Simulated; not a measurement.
# N3O6CdCs, a composed functional: a self-consistent calculation at fixed positions

Program: an electronic-structure code (development build), plane waves with its own PAW datasets. The cell matches entry 1531096 of the Crystallography Open Database, at 1.000 times its volume per atom.

## Input

Lengths are in Å, energies in eV and positions fractional. Keys for the starting density, mixing and convergence are left out.

```yaml
crystal:
  lattice:
    - [3.865508, 2.231749, 3.13921]
    - [-3.865508, 2.231749, 3.13921]
    - [0.0, -4.463508, 3.13921]
  atoms:
    - { symbol: "N", position: [0.0395, 0.0897, 0.4851] }
    - { symbol: "N", position: [0.4851, 0.0395, 0.0897] }
    - { symbol: "N", position: [0.0897, 0.4851, 0.0395] }
    - { symbol: O, position: [0.8699, 0.0041, 0.6095] }
    - { symbol: O, position: [0.6095, 0.8699, 0.0041] }
    - { symbol: O, position: [0.0041, 0.6095, 0.8699] }
    - { symbol: Cd, position: [0.0194, 0.0193, 0.0194] }
    - { symbol: O, position: [0.2497, 0.0769, 0.5715] }
    - { symbol: O, position: [0.5715, 0.2497, 0.0769] }
    - { symbol: O, position: [0.0769, 0.5715, 0.2497] }
    - { symbol: Cs, position: [0.5553, 0.5552, 0.5553] }
kpoints:
  mp_grid: { grid: [4, 4, 4], shift: [0.0, 0.0, 0.0] }
magnetization:
  spin_polarized: false
scf:
  occupations: { method: gaussian, width: 0.2268 }
  lower_state_search: "off"
hamiltonian:
  pseudopotentials: { kind: paw }
  xc: { exchange: rpbe, correlation: lda }
basis:
  ecutwfc: 420
```

## Result

- Free energy: -18690.8248 eV per cell, -1699.1659 eV per atom (its zero depends on the PAW datasets)
- Energy extrapolated to zero smearing: -18690.8248 eV per cell
- Valence electrons: 80
- k-points at the start of the run: 36
- Spin: not polarised

Electrons near each atom are the smooth valence density's integral over a sphere (radii in Å: N 1.02, O 0.95, Cd 1.40, Cs 1.40). The spheres may overlap, only waves up to 11 Å⁻¹ are summed, and the values aren't ionic charges.

| Atom | Electrons |
|---|---|
| N 1 | 6.12 |
| N 2 | 6.12 |
| N 3 | 6.12 |
| O 4 | 6.02 |
| O 5 | 6.02 |
| O 6 | 6.02 |
| Cd 7 | 18.51 |
| O 8 | 5.99 |
| O 9 | 5.99 |
| O 10 | 5.99 |
| Cs 11 | 6.74 |

Long-wave Fourier components of the smooth valence density, as its integral over the cell times exp(-iG·r), in electrons:

| h k l | d, Å | Re | Im |
|---|---|---|---|
| 0 0 1 | 5.457 | 19.7 | -2.09 |
| 1 0 0 | 5.457 | 19.7 | -2.09 |
| 0 1 0 | 5.457 | 19.7 | -2.09 |
| 1 0 -1 | 3.865 | 11.4 | 0.92 |
| 0 1 -1 | 3.865 | 11.4 | -0.90 |
| 1 -1 0 | 3.865 | 11.4 | -0.93 |
| 0 1 1 | 3.852 | 5.54 | 3.14 |
| 1 0 1 | 3.852 | 5.54 | 3.13 |
| 1 1 0 | 3.852 | 5.54 | 3.14 |
| 1 -1 1 | 3.154 | -5.91 | 6.95 |
| 1 -1 -1 | 3.154 | -5.91 | -6.96 |
| 1 1 -1 | 3.154 | -5.91 | 6.96 |
| 1 1 1 | 3.139 | 1.25 | 10.7 |
| 0 0 2 | 2.728 | 26.0 | -14.6 |

This state isn't known to be the ground state.
